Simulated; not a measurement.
# Sr2Cd4, PBE: a self-consistent calculation at fixed positions

Program: an electronic-structure code (development build), plane waves with its own PAW datasets. The cell is strained, with displaced atoms. It was generated, and needn't be a real material.

## Input

Lengths are in Å, energies in eV and positions fractional. Keys for the starting density, mixing and convergence are left out.

```yaml
crystal:
  lattice:
    - [-2.685987, 4.083927, 4.278312]
    - [5.225916, -0.10962, 0.016665]
    - [2.51202, 4.067371, -4.366498]
  atoms:
    - { symbol: Sr, position: [0.296578, 0.049429, 0.19332] }
    - { symbol: Sr, position: [0.699413, 0.952588, 0.802154] }
    - { symbol: Cd, position: [0.892779, 0.328906, 0.230822] }
    - { symbol: Cd, position: [0.272038, 0.330896, 0.607712] }
    - { symbol: Cd, position: [0.10623, 0.670276, 0.779732] }
    - { symbol: Cd, position: [0.717901, 0.673363, 0.395742] }
kpoints:
  mp_grid: { grid: [3, 4, 3], shift: [0.0, 0.5, 0.0] }
magnetization:
  spin_polarized: false
scf:
  occupations: { method: fermi_dirac }
  lower_state_search: "off"
hamiltonian:
  pseudopotentials: { kind: paw }
  xc: pbe
basis:
  ecutwfc: 420
```

## Result

- Free energy: -40108.4692 eV per cell, -6684.7449 eV per atom (its zero depends on the PAW datasets)
- Energy extrapolated to zero smearing: -40108.4021 eV per cell
- Valence electrons: 100
- k-points at the start of the run: 18
- Spin: not polarised

Electrons near each atom are the smooth valence density's integral over a sphere (radii in Å: Sr 1.40, Cd 1.40). The spheres may overlap, only waves up to 11 Å⁻¹ are summed, and the values aren't ionic charges.

| Atom | Electrons |
|---|---|
| Sr 1 | 7.98 |
| Sr 2 | 7.98 |
| Cd 3 | 18.72 |
| Cd 4 | 18.73 |
| Cd 5 | 18.72 |
| Cd 6 | 18.72 |

Long-wave Fourier components of the smooth valence density, as its integral over the cell times exp(-iG·r), in electrons:

| h k l | d, Å | Re | Im |
|---|---|---|---|
| 0 0 1 | 5.997 | -17.5 | 0.20 |
| 1 0 0 | 5.871 | 17.3 | -0.16 |
| 0 1 0 | 4.483 | -18.9 | 0.09 |
| 1 -1 0 | 4.483 | 0.85 | 1.39 |
| 1 -1 -1 | 4.461 | -23.0 | -1.54 |
| 1 0 -1 | 4.330 | -21.2 | -1.26 |
| 0 1 1 | 4.314 | -0.28 | 0.22 |
| 1 0 1 | 4.072 | 34.7 | -0.55 |
| 0 1 -1 | 3.141 | 23.1 | 0.68 |
| 2 -1 -1 | 3.089 | -22.5 | -1.74 |
| 1 -1 1 | 3.088 | -28.0 | -1.40 |
| 1 -1 -2 | 3.066 | 24.2 | 1.17 |
| 1 1 0 | 3.046 | -22.0 | -0.40 |
| 2 -1 0 | 3.046 | -30.9 | -0.06 |

This state isn't known to be the ground state.
